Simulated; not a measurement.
# Ni5Nd, r2SCAN +U: a self-consistent calculation at fixed positions

Program: an electronic-structure code (development build), plane waves with its own PAW datasets. The cell matches entry 1538619 of the Crystallography Open Database, at 1.043 times its volume per atom.

## Input

Lengths are in Å, energies in eV and positions fractional. Keys for the starting density, mixing and convergence are left out.

```yaml
crystal:
  lattice:
    - [5.03077203, 0.0, 0.0]
    - [-2.51538601, 4.35678043, 0.0]
    - [0.0, 0.0, 4.08750227]
  atoms:
    - { symbol: Ni, position: [0.3333, 0.6667, 0.0], spin: 2.0 }
    - { symbol: Ni, position: [0.6666, 0.3333, 0.0], spin: -2.0 }
    - { symbol: Ni, position: [0.5, 0.0, 0.5], spin: 2.0 }
    - { symbol: Ni, position: [0.5, 0.5, 0.5], spin: -2.0 }
    - { symbol: Ni, position: [0.0, 0.5, 0.5], spin: 2.0 }
    - { symbol: Nd, position: [0.0, 0.0, 0.0], spin: -3.0 }
kpoints:
  mp_grid: { grid: [4, 4, 5], shift: [0.0, 0.0, 0.0] }
magnetization:
  spin_polarized: true
scf:
  occupations: { method: tetrahedron }
hamiltonian:
  pseudopotentials: { kind: paw }
  xc: r2scan
  hubbard:
    projectors: all-electron-ortho-atomic
    sites: [{ species: Nd, l: f, u_eff: 3.39 }]
basis:
  ecutwfc: 500
```

## Result

- Free energy: -36572.6285 eV per cell, -6095.4381 eV per atom (its zero depends on the PAW datasets)
- Valence electrons: 104
- k-points at the start of the run: 42 (the crystal's symmetry wasn't imposed)
- Spin: collinear
- Total spin moment of the cell: about -1.1 μB

Electrons near each atom are the smooth valence density's integral over a sphere (radii in Å: Ni 1.38, Nd 1.40). The spheres may overlap, only waves up to 11 Å⁻¹ are summed, and the values aren't ionic charges. The spin moments are the program's own, from other spheres that don't overlap.

| Atom | Electrons | Spin moment, μB |
|---|---|---|
| Ni 1 | 17.75 | 0.49 |
| Ni 2 | 17.75 | 0.48 |
| Ni 3 | 17.77 | 0.58 |
| Ni 4 | 17.77 | 0.58 |
| Ni 5 | 17.77 | 0.58 |
| Nd 6 | 11.53 | -3.13 |

Eigenvalues of the Hubbard occupation matrices (spin up; spin down):

- Nd 6 4f: 0.01 0.01 0.01 0.01 0.01 0.01 0.01; 0.02 0.02 0.02 0.02 1.00 1.00 1.00

Long-wave Fourier components of the smooth valence density, as its integral over the cell times exp(-iG·r), in electrons:

| h k l | d, Å | Re | Im |
|---|---|---|---|
| 0 1 0 | 4.357 | -22.0 | 0.00 |
| 1 0 0 | 4.357 | -22.0 | 0.00 |
| 1 -1 0 | 4.357 | -22.0 | -0.01 |
| 0 0 1 | 4.088 | -6.37 | 0.00 |
| 0 1 1 | 2.981 | 6.45 | 0.00 |
| 0 1 -1 | 2.981 | 6.44 | 0.00 |
| 1 0 1 | 2.981 | 6.44 | 0.00 |
| 1 0 -1 | 2.981 | 6.44 | 0.00 |
| 1 -1 1 | 2.981 | 6.44 | 0.00 |
| 1 -1 -1 | 2.981 | 6.44 | 0.00 |
| 1 1 0 | 2.515 | 17.3 | 0.01 |
| 1 -2 0 | 2.515 | 17.3 | 0.01 |
| 2 -1 0 | 2.515 | 17.3 | 0.02 |
| 0 2 0 | 2.178 | 26.1 | 0.00 |

This state isn't known to be the ground state. An open f shell has many self-consistent states, and a run often ends in a higher one.
